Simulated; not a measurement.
# Ir2, PBE: a self-consistent calculation at fixed positions

Program: an electronic-structure code (development build), plane waves with its own PAW datasets. The cell is a known structure type with other elements put in, at an estimated volume. It was generated, and needn't be a real material.

## Input

Lengths are in Å, energies in eV and positions fractional. Keys for the starting density, mixing and convergence are left out.

```yaml
crystal:
  lattice:
    - [2.752531, 0.0, 0.0]
    - [-1.376266, 2.383764, 0.0]
    - [0.0, 0.0, 4.358705]
  atoms:
    - { symbol: Ir, position: [0.3333, 0.6667, 0.25] }
    - { symbol: Ir, position: [0.6666, 0.3333, 0.75] }
kpoints:
  mp_grid: { grid: [7, 7, 4], shift: [0.0, 0.0, 0.0] }
magnetization:
  spin_polarized: false
scf:
  occupations: { method: gaussian, width: 0.0288 }
  lower_state_search: "off"
hamiltonian:
  pseudopotentials: { kind: paw }
  xc: pbe
basis:
  ecutwfc: 420
```

## Result

- Free energy: -23870.5429 eV per cell, -11935.2714 eV per atom (its zero depends on the PAW datasets)
- Energy extrapolated to zero smearing: -23870.5424 eV per cell
- Valence electrons: 34
- k-points at the start of the run: 48
- Spin: not polarised

Electrons near each atom are the smooth valence density's integral over a sphere (radii in Å: Ir 1.40). The spheres may overlap, only waves up to 11 Å⁻¹ are summed, and the values aren't ionic charges.

| Atom | Electrons |
|---|---|
| Ir 1 | 16.19 |
| Ir 2 | 16.19 |

Long-wave Fourier components of the smooth valence density, as its integral over the cell times exp(-iG·r), in electrons:

| h k l | d, Å | Re | Im |
|---|---|---|---|
| 0 1 0 | 2.384 | -7.51 | 0.00 |
| 1 0 0 | 2.384 | -7.52 | 0.00 |
| 1 -1 0 | 2.384 | -7.52 | 0.00 |
| 0 0 2 | 2.179 | -13.1 | 0.00 |
| 0 1 1 | 2.091 | 10.6 | 0.00 |
| 0 1 -1 | 2.091 | -10.6 | 0.00 |
| 1 0 1 | 2.091 | -10.6 | 0.00 |
| 1 0 -1 | 2.091 | 10.6 | 0.00 |
| 1 -1 1 | 2.091 | 10.6 | 0.00 |
| 1 -1 -1 | 2.091 | -10.6 | 0.00 |
| 0 1 2 | 1.609 | 3.51 | 0.00 |
| 0 1 -2 | 1.609 | 3.51 | 0.00 |
| 1 0 2 | 1.609 | 3.51 | 0.00 |
| 1 0 -2 | 1.609 | 3.51 | 0.00 |

This state isn't known to be the ground state.
